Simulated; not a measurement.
# Br8RhHg2Bi2, LDA: a self-consistent calculation at fixed positions

Program: an electronic-structure code (development build), plane waves with its own PAW datasets. The cell is a known structure type with other elements put in, at an estimated volume. It was generated, and needn't be a real material.

## Input

Lengths are in Å, energies in eV and positions fractional. Keys for the starting density, mixing and convergence are left out.

```yaml
crystal:
  lattice:
    - [5.75638247, 3.44693257, 0.0]
    - [5.75638247, -3.44693257, 0.0]
    - [3.32164414, 0.0, -9.38002809]
  atoms:
    - { symbol: Br, position: [0.9144, 0.9144, 0.695] }
    - { symbol: Br, position: [0.0856, 0.0856, 0.305] }
    - { symbol: Rh, position: [0.0, 0.0, 0.0] }
    - { symbol: Br, position: [0.3484, 0.3484, 0.4979] }
    - { symbol: Br, position: [0.6516, 0.6516, 0.5021] }
    - { symbol: Br, position: [0.8968, 0.373, 0.8663] }
    - { symbol: Br, position: [0.627, 0.1032, 0.1337] }
    - { symbol: Br, position: [0.1032, 0.627, 0.1337] }
    - { symbol: Br, position: [0.373, 0.8968, 0.8663] }
    - { symbol: Hg, position: [0.1321, 0.1321, 0.6074] }
    - { symbol: Hg, position: [0.8679, 0.8679, 0.3926] }
    - { symbol: Bi, position: [0.3973, 0.3973, 0.8335] }
    - { symbol: Bi, position: [0.6027, 0.6027, 0.1665] }
kpoints:
  mp_grid: { grid: [3, 3, 2], shift: [0.0, 0.0, 0.5] }
magnetization:
  spin_polarized: false
scf:
  occupations: { method: fermi_dirac, width: 0.0269 }
  lower_state_search: "off"
hamiltonian:
  pseudopotentials: { kind: paw }
  xc: lda
basis:
  ecutwfc: 420
```

## Result

- Free energy: -79046.8547 eV per cell, -6080.5273 eV per atom (its zero depends on the PAW datasets)
- Energy extrapolated to zero smearing: -79046.8408 eV per cell
- Valence electrons: 143
- k-points at the start of the run: 6
- Spin: not polarised

Electrons near each atom are the smooth valence density's integral over a sphere (radii in Å: Br 1.40, Rh 1.40, Hg 1.40, Bi 1.40). The spheres may overlap, only waves up to 11 Å⁻¹ are summed, and the values aren't ionic charges.

| Atom | Electrons |
|---|---|
| Br 1 | 6.11 |
| Br 2 | 6.11 |
| Rh 3 | 16.56 |
| Br 4 | 6.11 |
| Br 5 | 6.11 |
| Br 6 | 6.12 |
| Br 7 | 6.12 |
| Br 8 | 6.12 |
| Br 9 | 6.12 |
| Hg 10 | 18.70 |
| Hg 11 | 18.70 |
| Bi 12 | 12.55 |
| Bi 13 | 12.55 |

Long-wave Fourier components of the smooth valence density, as its integral over the cell times exp(-iG·r), in electrons:

| h k l | d, Å | Re | Im |
|---|---|---|---|
| 0 0 1 | 9.380 | 0.42 | 0.00 |
| 0 1 0 | 5.819 | 23.0 | 0.00 |
| 1 0 0 | 5.819 | 23.0 | 0.00 |
| 1 1 1 | 5.572 | 28.8 | 0.00 |
| 1 1 0 | 5.426 | 17.1 | 0.00 |
| 0 1 1 | 5.396 | 14.6 | 0.00 |
| 1 0 1 | 5.396 | 14.6 | 0.00 |
| 0 0 2 | 4.690 | 10.1 | 0.00 |
| 0 1 -1 | 4.590 | -30.6 | 0.00 |
| 1 0 -1 | 4.590 | -30.6 | 0.00 |
| 1 1 2 | 4.336 | -21.4 | 0.00 |
| 1 1 -1 | 4.136 | 10.5 | 0.00 |
| 0 1 2 | 4.020 | 7.50 | 0.00 |
| 1 0 2 | 4.020 | 7.50 | 0.00 |

This state isn't known to be the ground state.
